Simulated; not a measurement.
# Ru10F30, a composed functional: a self-consistent calculation at fixed positions

Program: an electronic-structure code (development build), plane waves with its own PAW datasets. The cell is a slab in vacuum. It was generated, and needn't be a real material.

## Input

Lengths are in Å, energies in eV and positions fractional. Keys for the starting density, mixing and convergence are left out.

```yaml
crystal:
  lattice:
    - [4.911911, 0.0, 0.0]
    - [-2.447001, -4.296564, 0.0]
    - [0.0, 0.0, 33.360033]
  atoms:
    - { symbol: Ru, position: [0.977099, 0.047873, 0.016702] }
    - { symbol: Ru, position: [0.613493, 0.386964, 0.152765] }
    - { symbol: Ru, position: [0.318052, 0.757299, 0.29294] }
    - { symbol: Ru, position: [0.002413, 0.145073, 0.421572] }
    - { symbol: Ru, position: [0.666339, 0.478981, 0.556728] }
    - { symbol: Ru, position: [0.314939, 0.718696, 0.083548] }
    - { symbol: Ru, position: [0.965908, 0.070569, 0.218214] }
    - { symbol: Ru, position: [0.633864, 0.475656, 0.355744] }
    - { symbol: Ru, position: [0.291221, 0.8124, 0.491486] }
    - { symbol: Ru, position: [0.991408, 0.187117, 0.627032] }
    - { symbol: F, position: [0.595697, 0.726528, 0.114557] }
    - { symbol: F, position: [0.270788, 0.070321, 0.253573] }
    - { symbol: F, position: [0.969101, 0.442007, 0.389487] }
    - { symbol: F, position: [0.621074, 0.779018, 0.525132] }
    - { symbol: F, position: [0.301891, 0.15995, 0.662237] }
    - { symbol: F, position: [0.953582, 0.418841, 0.114079] }
    - { symbol: F, position: [0.644461, 0.777766, 0.251911] }
    - { symbol: F, position: [0.294769, 0.157073, 0.388644] }
    - { symbol: F, position: [0.961954, 0.502011, 0.526264] }
    - { symbol: F, position: [0.649129, 0.874411, 0.66145] }
    - { symbol: F, position: [0.300796, 0.07585, 0.121609] }
    - { symbol: F, position: [0.001081, 0.43162, 0.253687] }
    - { symbol: F, position: [0.659868, 0.787745, 0.392691] }
    - { symbol: F, position: [0.320843, 0.127485, 0.526892] }
    - { symbol: F, position: [0.014738, 0.505639, 0.661593] }
    - { symbol: F, position: [0.958456, 0.707957, 0.052348] }
    - { symbol: F, position: [0.651167, 0.088963, 0.187292] }
    - { symbol: F, position: [0.33833, 0.454319, 0.323451] }
    - { symbol: F, position: [0.989249, 0.789478, 0.458189] }
    - { symbol: F, position: [0.639291, 0.171773, 0.593974] }
    - { symbol: F, position: [0.622137, 0.01837, 0.051983] }
    - { symbol: F, position: [0.299527, 0.406659, 0.183679] }
    - { symbol: F, position: [0.96022, 0.762322, 0.322354] }
    - { symbol: F, position: [0.624746, 0.120766, 0.458394] }
    - { symbol: F, position: [0.297479, 0.466417, 0.593969] }
    - { symbol: F, position: [0.265789, 0.398857, 0.049751] }
    - { symbol: F, position: [0.932946, 0.755847, 0.185066] }
    - { symbol: F, position: [0.592043, 0.054592, 0.323265] }
    - { symbol: F, position: [0.290735, 0.469884, 0.460773] }
    - { symbol: F, position: [0.968027, 0.855336, 0.593764] }
kpoints:
  mp_grid: { grid: [4, 4, 1], shift: [0.0, 0.5, 0.0] }
magnetization:
  spin_polarized: false
scf:
  occupations: { method: fermi_dirac }
  lower_state_search: "off"
hamiltonian:
  pseudopotentials: { kind: paw }
  xc: { exchange: b88, correlation: pbe }
basis:
  ecutwfc: 420
```

## Result

- Free energy: -83213.0259 eV per cell, -2080.3256 eV per atom (its zero depends on the PAW datasets)
- Energy extrapolated to zero smearing: -83212.3223 eV per cell
- Valence electrons: 370
- k-points at the start of the run: 8
- Spin: not polarised

Electrons near each atom are the smooth valence density's integral over a sphere (radii in Å: Ru 1.40, F 0.96). The spheres may overlap, only waves up to 11 Å⁻¹ are summed, and the values aren't ionic charges.

| Atom | Electrons |
|---|---|
| Ru 1 | 15.00 |
| Ru 2 | 15.63 |
| Ru 3 | 15.90 |
| Ru 4 | 15.74 |
| Ru 5 | 15.94 |
| Ru 6 | 16.43 |
| Ru 7 | 15.91 |
| Ru 8 | 15.95 |
| Ru 9 | 15.94 |
| Ru 10 | 15.68 |
| F 11 | 6.88 |
| F 12 | 6.74 |
| F 13 | 6.77 |
| F 14 | 6.76 |
| F 15 | 6.58 |
| F 16 | 6.75 |
| F 17 | 6.75 |
| F 18 | 6.85 |
| F 19 | 6.90 |
| F 20 | 6.58 |
| F 21 | 6.75 |
| F 22 | 6.71 |
| F 23 | 6.76 |
| F 24 | 6.77 |
| F 25 | 6.61 |
| F 26 | 6.72 |
| F 27 | 6.79 |
| F 28 | 6.91 |
| F 29 | 6.79 |
| F 30 | 6.75 |
| F 31 | 6.79 |
| F 32 | 6.76 |
| F 33 | 6.77 |
| F 34 | 6.72 |
| F 35 | 6.77 |
| F 36 | 6.80 |
| F 37 | 6.79 |
| F 38 | 6.84 |
| F 39 | 6.74 |
| F 40 | 6.72 |

Long-wave Fourier components of the smooth valence density, as its integral over the cell times exp(-iG·r), in electrons:

| h k l | d, Å | Re | Im |
|---|---|---|---|
| 0 0 1 | 33.360 | -79.6 | -123 |
| 0 0 2 | 16.680 | 33.0 | -70.6 |
| 0 0 3 | 11.120 | 6.61 | -3.81 |
| 0 0 4 | 8.340 | -24.2 | -25.6 |
| 0 0 5 | 6.672 | 6.29 | -27.7 |
| 0 0 6 | 5.560 | 9.63 | -6.45 |
| 0 0 7 | 4.766 | -19.1 | -11.1 |
| 0 1 0 | 4.297 | 5.29 | -2.55 |
| 1 0 0 | 4.268 | 11.6 | -4.34 |
| 0 1 1 | 4.261 | 21.6 | 8.36 |
| 0 1 -1 | 4.261 | -3.01 | 4.66 |
| 1 -1 0 | 4.261 | 13.6 | 13.6 |
| 1 0 1 | 4.234 | -1.93 | 7.15 |
| 1 0 -1 | 4.234 | 6.07 | -11.8 |

This state isn't known to be the ground state.
